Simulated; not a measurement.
# Tm2Co4, PBE: a self-consistent calculation at fixed positions

Program: an electronic-structure code (development build), plane waves with its own PAW datasets. The cell is a known structure type with other elements put in, at an estimated volume. It was generated, and needn't be a real material.

## Input

Lengths are in Å, energies in eV and positions fractional. Keys for the starting density, mixing and convergence are left out.

```yaml
crystal:
  lattice:
    - [0.0, 3.592786, 3.592786]
    - [3.592786, 0.0, 3.592786]
    - [3.592786, 3.592786, 0.0]
  atoms:
    - { symbol: Tm, position: [0.0, 0.0, 0.0] }
    - { symbol: Tm, position: [0.25, 0.25, 0.25] }
    - { symbol: Co, position: [0.625, 0.625, 0.625] }
    - { symbol: Co, position: [0.125, 0.625, 0.625] }
    - { symbol: Co, position: [0.625, 0.625, 0.125] }
    - { symbol: Co, position: [0.625, 0.125, 0.625] }
kpoints:
  mp_grid: { grid: [4, 4, 4], shift: [0.0, 0.0, 0.0] }
magnetization:
  spin_polarized: false
scf:
  occupations: { method: fermi_dirac }
  lower_state_search: "off"
hamiltonian:
  pseudopotentials: { kind: paw }
  xc: pbe
basis:
  ecutwfc: 420
```

## Result

- Free energy: -46327.7323 eV per cell, -7721.2887 eV per atom (its zero depends on the PAW datasets)
- Energy extrapolated to zero smearing: -46327.2006 eV per cell
- Valence electrons: 114
- k-points at the start of the run: 8
- Spin: not polarised

Electrons near each atom are the smooth valence density's integral over a sphere (radii in Å: Tm 1.40, Co 1.39). The spheres may overlap, only waves up to 11 Å⁻¹ are summed, and the values aren't ionic charges.

| Atom | Electrons |
|---|---|
| Tm 1 | 21.05 |
| Tm 2 | 21.05 |
| Co 3 | 16.72 |
| Co 4 | 16.72 |
| Co 5 | 16.72 |
| Co 6 | 16.72 |

Long-wave Fourier components of the smooth valence density, as its integral over the cell times exp(-iG·r), in electrons:

| h k l | d, Å | Re | Im |
|---|---|---|---|
| 0 0 1 | 4.149 | -1.96 | 1.96 |
| 0 1 0 | 4.149 | -1.96 | 1.96 |
| 1 0 0 | 4.149 | -1.96 | 1.96 |
| 1 1 1 | 4.149 | -1.96 | -1.96 |
| 0 1 -1 | 2.541 | 28.2 | 0.00 |
| 1 0 -1 | 2.541 | 28.2 | 0.00 |
| 1 1 2 | 2.541 | 28.2 | 0.00 |
| 1 -1 0 | 2.541 | 28.2 | 0.00 |
| 1 2 1 | 2.541 | 28.2 | 0.00 |
| 2 1 1 | 2.541 | 28.2 | 0.00 |
| 0 1 2 | 2.167 | 26.9 | 26.9 |
| 0 2 1 | 2.167 | 26.9 | 26.9 |
| 1 0 2 | 2.167 | 26.9 | 26.9 |
| 1 1 -1 | 2.167 | 26.9 | -26.9 |

This state isn't known to be the ground state.
